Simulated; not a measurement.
# Si2Cr4O8, PBE +U: a self-consistent calculation at fixed positions

Program: an electronic-structure code (development build), plane waves with its own PAW datasets. The cell is a known structure type with other elements put in, at an estimated volume. It was generated, and needn't be a real material.

## Input

Lengths are in Å, energies in eV and positions fractional. Keys for the starting density, mixing and convergence are left out.

```yaml
crystal:
  lattice:
    - [1.69549209, 5.08647627, -5.04783351]
    - [3.39098418, 0.0, 0.0]
    - [-1.69549209, 1.69549209, 5.04783351]
  atoms:
    - { symbol: Si, position: [0.0, 0.0, 0.0] }
    - { symbol: Si, position: [0.5, 0.0, 0.5] }
    - { symbol: Cr, position: [0.313, 0.374, 0.061], spin: 3.0 }
    - { symbol: Cr, position: [0.813, 0.374, 0.561], spin: 3.0 }
    - { symbol: Cr, position: [0.187, 0.626, 0.439], spin: 3.0 }
    - { symbol: Cr, position: [0.687, 0.626, 0.939], spin: 3.0 }
    - { symbol: O, position: [0.25, 0.0, 0.25] }
    - { symbol: O, position: [0.75, 0.0, 0.75] }
    - { symbol: O, position: [0.0, 0.5, 0.0] }
    - { symbol: O, position: [0.5, 0.5, 0.5] }
    - { symbol: O, position: [0.41765, 0.1647, 0.74705] }
    - { symbol: O, position: [0.91765, 0.1647, 0.24705] }
    - { symbol: O, position: [0.08235, 0.8353, 0.75295] }
    - { symbol: O, position: [0.58235, 0.8353, 0.25295] }
kpoints:
  mp_grid: { grid: [3, 6, 4], shift: [0.0, 0.5, 0.0] }
magnetization:
  spin_polarized: true
scf:
  occupations: { method: cold, width: 0.2374 }
hamiltonian:
  pseudopotentials: { kind: paw }
  xc: pbe
  hubbard:
    projectors: all-electron-ortho-atomic
    sites: [{ species: Cr, l: d, u_eff: 5.31 }]
basis:
  ecutwfc: 420
```

## Result

- Free energy: -19308.4669 eV per cell, -1379.1762 eV per atom (its zero depends on the PAW datasets)
- Energy extrapolated to zero smearing: -19308.4669 eV per cell
- Valence electrons: 112
- k-points at the start of the run: 36 (the crystal's symmetry wasn't imposed)
- Spin: collinear
- Total spin moment of the cell: about 0.0 μB

Electrons near each atom are the smooth valence density's integral over a sphere (radii in Å: Si 1.40, Cr 1.40, O 0.95). The spheres may overlap, only waves up to 11 Å⁻¹ are summed, and the values aren't ionic charges. The spin moments are the program's own, from other spheres that don't overlap.

| Atom | Electrons | Spin moment, μB |
|---|---|---|
| Si 1 | 8.68 | 0.00 |
| Si 2 | 8.68 | 0.00 |
| Cr 3 | 13.51 | -3.19 |
| Cr 4 | 13.51 | 3.19 |
| Cr 5 | 13.51 | 3.20 |
| Cr 6 | 13.51 | -3.20 |
| O 7 | 6.16 | 0.00 |
| O 8 | 6.16 | 0.00 |
| O 9 | 6.13 | 0.00 |
| O 10 | 6.13 | 0.00 |
| O 11 | 5.91 | -0.01 |
| O 12 | 5.91 | 0.01 |
| O 13 | 5.91 | 0.01 |
| O 14 | 5.91 | -0.01 |

Long-wave Fourier components of the smooth valence density, as its integral over the cell times exp(-iG·r), in electrons:

| h k l | d, Å | Re | Im |
|---|---|---|---|
| 1 0 -1 | 5.048 | 15.3 | 0.00 |
| 1 0 1 | 3.215 | -15.5 | 0.02 |
| 2 0 0 | 3.215 | -15.5 | 0.02 |
| 0 1 0 | 3.215 | -15.3 | 0.00 |
| 1 1 -1 | 3.215 | -15.3 | 0.00 |
| 2 0 -2 | 2.524 | -25.0 | 0.00 |
| 1 -1 1 | 2.398 | 32.8 | 0.09 |
| 2 1 0 | 2.398 | 32.8 | 0.09 |
| 0 0 2 | 2.389 | 8.41 | 0.26 |
| 3 0 -1 | 2.389 | 8.40 | 0.26 |
| 1 -1 -1 | 2.389 | 8.33 | 0.00 |
| 2 1 -2 | 2.389 | 8.33 | 0.00 |
| 3 1 -1 | 2.166 | -20.1 | -0.27 |
| 0 1 -2 | 2.166 | -20.1 | 0.27 |

This state isn't known to be the ground state.
